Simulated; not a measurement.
# S4GeHgCu2, r2SCAN: a self-consistent calculation at fixed positions

Program: an electronic-structure code (development build), plane waves with its own PAW datasets. The cell is strained, with displaced atoms. It was generated, and needn't be a real material. It carries a charge of +1 e.

## Input

Lengths are in Å, energies in eV and positions fractional. Keys for the starting density, mixing and convergence are left out.

```yaml
crystal:
  lattice:
    - [-0.055724, 5.390061, -0.067455]
    - [5.30144, -0.055724, -0.02109]
    - [2.643117, 2.731966, -5.12771]
  atoms:
    - { symbol: S, position: [0.422986, 0.407495, 0.71369] }
    - { symbol: S, position: [0.580066, 0.095795, 0.283199] }
    - { symbol: S, position: [0.848076, 0.83732, 0.76007] }
    - { symbol: S, position: [0.144723, 0.59945, 0.265969] }
    - { symbol: Ge, position: [0.5021, 0.524197, 0.972865] }
    - { symbol: Hg, position: [0.997247, 0.986034, 0.000192] }
    - { symbol: Cu, position: [0.718449, 0.252371, 0.51994] }
    - { symbol: Cu, position: [0.233128, 0.750598, 0.542291] }
kpoints:
  mp_grid: { grid: [4, 4, 4], shift: [0.5, 0.0, 0.5] }
magnetization:
  spin_polarized: true
scf:
  occupations: { method: cold, width: 0.0227 }
hamiltonian:
  pseudopotentials: { kind: paw }
  xc: r2scan
total_charge: 1
basis:
  ecutwfc: 500
```

## Result

- Free energy: -35027.1974 eV per cell, -4378.3997 eV per atom (its zero depends on the PAW datasets)
- Energy extrapolated to zero smearing: -35027.1974 eV per cell
- Valence electrons: 95
- k-points at the start of the run: 32
- Spin: collinear, with every site's spin moment under 0.01 μB

Electrons near each atom are the smooth valence density's integral over a sphere (radii in Å: S 1.32, Ge 1.40, Hg 1.40, Cu 1.40). The spheres may overlap, only waves up to 11 Å⁻¹ are summed, and the values aren't ionic charges.

| Atom | Electrons |
|---|---|
| S 1 | 5.75 |
| S 2 | 5.48 |
| S 3 | 5.83 |
| S 4 | 5.42 |
| Ge 5 | 13.52 |
| Hg 6 | 18.70 |
| Cu 7 | 18.92 |
| Cu 8 | 19.08 |

Long-wave Fourier components of the smooth valence density, as the integral over the cell of the density times exp(-iG·r), in electrons:

| h k l | d, Å | Re | Im |
|---|---|---|---|
| 0 0 1 | 5.082 | -7.18 | 8.53 |
| 1 0 1 | 4.811 | 7.33 | -1.31 |
| 0 1 1 | 4.716 | 1.75 | 1.38 |
| 1 0 0 | 4.711 | 0.61 | 0.40 |
| 0 1 0 | 4.684 | 3.19 | 4.53 |
| 1 -1 0 | 3.819 | -6.00 | -4.62 |
| 1 1 1 | 3.740 | -6.15 | 3.66 |
| 1 -1 1 | 3.071 | 52.4 | 11.6 |
| 1 1 2 | 3.046 | 50.3 | -14.7 |
| 1 -1 -1 | 3.036 | 49.0 | -1.26 |
| 1 1 0 | 2.979 | 49.3 | 13.3 |
| 1 0 2 | 2.901 | -1.74 | -1.19 |
| 0 1 2 | 2.866 | 6.48 | -1.75 |
| 0 1 -1 | 2.844 | 6.20 | 5.70 |

This state isn't known to be the ground state.
